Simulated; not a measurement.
# Ba2Zn2P2F2, r2SCAN: a self-consistent calculation at fixed positions

Program: an electronic-structure code (development build), plane waves with its own PAW datasets. The cell is disordered. It was generated, and needn't be a real material.

## Input

Lengths are in Å, energies in eV and positions fractional. Keys for the starting density, mixing and convergence are left out.

```yaml
crystal:
  lattice:
    - [4.661851, 1.458666, -0.438122]
    - [-1.773627, 6.612968, -1.336807]
    - [0.012878, 0.756855, 4.898024]
  atoms:
    - { symbol: Ba, position: [0.272176, 0.429454, 0.733017] }
    - { symbol: Ba, position: [0.174286, 0.956703, 0.285983] }
    - { symbol: Zn, position: [0.752265, 0.465555, 0.337088] }
    - { symbol: Zn, position: [0.606905, 0.801317, 0.862418] }
    - { symbol: P, position: [0.648273, 0.165818, 0.07866] }
    - { symbol: P, position: [0.677498, 0.091224, 0.608326] }
    - { symbol: F, position: [0.064491, 0.805616, 0.773278] }
    - { symbol: F, position: [0.139442, 0.567699, 0.235901] }
kpoints:
  mp_grid: { grid: [4, 3, 4], shift: [0.5, 0.5, 0.5] }
magnetization:
  spin_polarized: false
scf:
  occupations: { method: fermi_dirac }
  lower_state_search: "off"
hamiltonian:
  pseudopotentials: { kind: paw }
  xc: r2scan
basis:
  ecutwfc: 500
```

## Result

- Free energy: -21722.9868 eV per cell, -2715.3733 eV per atom (its zero depends on the PAW datasets)
- Energy extrapolated to zero smearing: -21722.9248 eV per cell
- Valence electrons: 68
- k-points at the start of the run: 24
- Spin: not polarised

Electrons near each atom are the smooth valence density's integral over a sphere (radii in Å: Ba 1.40, Zn 1.40, P 1.39, F 0.96). The spheres may overlap, only waves up to 11 Å⁻¹ are summed, and the values aren't ionic charges.

| Atom | Electrons |
|---|---|
| Ba 1 | 7.42 |
| Ba 2 | 7.44 |
| Zn 3 | 11.07 |
| Zn 4 | 11.07 |
| P 5 | 4.57 |
| P 6 | 4.53 |
| F 7 | 6.71 |
| F 8 | 6.72 |

Long-wave Fourier components of the smooth valence density, as its integral over the cell times exp(-iG·r), in electrons:

| h k l | d, Å | Re | Im |
|---|---|---|---|
| 0 1 0 | 6.958 | -4.97 | 10.1 |
| 0 0 1 | 4.947 | 1.09 | -0.33 |
| 1 0 0 | 4.893 | 0.49 | 3.19 |
| 0 1 -1 | 4.117 | 13.9 | -2.03 |
| 1 1 0 | 4.111 | 0.11 | 2.61 |
| 0 1 1 | 3.953 | -3.15 | 16.2 |
| 1 -1 0 | 3.901 | -6.07 | -3.49 |
| 1 0 -1 | 3.547 | -5.75 | 5.99 |
| 0 2 0 | 3.479 | 6.62 | 9.91 |
| 1 0 1 | 3.415 | -3.02 | -6.84 |
| 1 1 -1 | 3.255 | 4.04 | 8.52 |
| 1 1 1 | 3.077 | -13.6 | -2.65 |
| 1 -1 -1 | 3.073 | 13.9 | -1.17 |
| 1 -1 1 | 3.054 | -10.5 | 18.1 |

This state isn't known to be the ground state.
